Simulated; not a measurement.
# ZrRb2Cl6, a composed functional: a self-consistent calculation at fixed positions

Program: an electronic-structure code (development build), plane waves with its own PAW datasets. The cell is a known structure type with other elements put in, at an estimated volume, with no exact symmetry. It was generated, and needn't be a real material.

## Input

Lengths are in Å, energies in eV and positions fractional. Keys for the starting density, mixing and convergence are left out.

```yaml
crystal:
  lattice:
    - [-0.07788977, 5.25025958, 5.21367008]
    - [5.02265444, 0.03738248, 5.09839784]
    - [5.06700233, 5.17933523, -0.00696642]
  atoms:
    - { symbol: Zr, position: [0.996536, 0.979121, 0.016599] }
    - { symbol: Rb, position: [0.266811, 0.248723, 0.227948] }
    - { symbol: Rb, position: [0.76373, 0.756471, 0.723829] }
    - { symbol: Cl, position: [0.764521, 0.212142, 0.239486] }
    - { symbol: Cl, position: [0.276116, 0.72735, 0.236708] }
    - { symbol: Cl, position: [0.232853, 0.773382, 0.769109] }
    - { symbol: Cl, position: [0.746159, 0.248723, 0.766956] }
    - { symbol: Cl, position: [0.239422, 0.233179, 0.770055] }
    - { symbol: Cl, position: [0.792787, 0.763055, 0.205705] }
kpoints:
  mp_grid: { grid: [3, 3, 3], shift: [0.0, 0.5, 0.0] }
magnetization:
  spin_polarized: false
scf:
  occupations: { method: cold, width: 0.101 }
  lower_state_search: "off"
hamiltonian:
  pseudopotentials: { kind: paw }
  xc:
    exchange: { pbe: { weight: 1.0, kappa: 0.912, mu: 0.1839 } }
    correlation: lda
basis:
  ecutwfc: 420
```

## Result

- Free energy: -17347.9773 eV per cell, -1927.5530 eV per atom (its zero depends on the PAW datasets)
- Energy extrapolated to zero smearing: -17347.9773 eV per cell
- Valence electrons: 72
- k-points at the start of the run: 14
- Spin: not polarised

Electrons near each atom are the smooth valence density's integral over a sphere (radii in Å: Zr 1.40, Rb 1.40, Cl 1.28). The spheres may overlap, only waves up to 11 Å⁻¹ are summed, and the values aren't ionic charges.

| Atom | Electrons |
|---|---|
| Zr 1 | 10.29 |
| Rb 2 | 7.44 |
| Rb 3 | 7.44 |
| Cl 4 | 6.34 |
| Cl 5 | 6.24 |
| Cl 6 | 6.34 |
| Cl 7 | 6.25 |
| Cl 8 | 6.27 |
| Cl 9 | 6.42 |

Long-wave Fourier components of the smooth valence density, as the integral over the cell of the density times exp(-iG·r), in electrons:

| h k l | d, Å | Re | Im |
|---|---|---|---|
| 1 0 0 | 6.043 | 11.4 | -0.02 |
| 0 0 1 | 5.935 | 13.9 | -0.73 |
| 1 1 1 | 5.921 | 13.1 | 0.40 |
| 0 1 0 | 5.866 | 12.3 | 1.15 |
| 1 0 1 | 5.195 | 7.01 | -1.05 |
| 1 1 0 | 5.158 | 7.49 | 4.48 |
| 0 1 1 | 5.083 | 7.42 | -0.04 |
| 2 1 1 | 3.699 | 8.72 | 1.96 |
| 1 0 -1 | 3.664 | 8.87 | -1.00 |
| 1 -1 0 | 3.644 | 8.81 | -0.98 |
| 0 1 -1 | 3.623 | 8.40 | 0.37 |
| 1 1 2 | 3.622 | 8.56 | 2.26 |
| 1 2 1 | 3.578 | 8.88 | 1.53 |
| 2 0 1 | 3.155 | 9.00 | -0.61 |

This state isn't known to be the ground state.
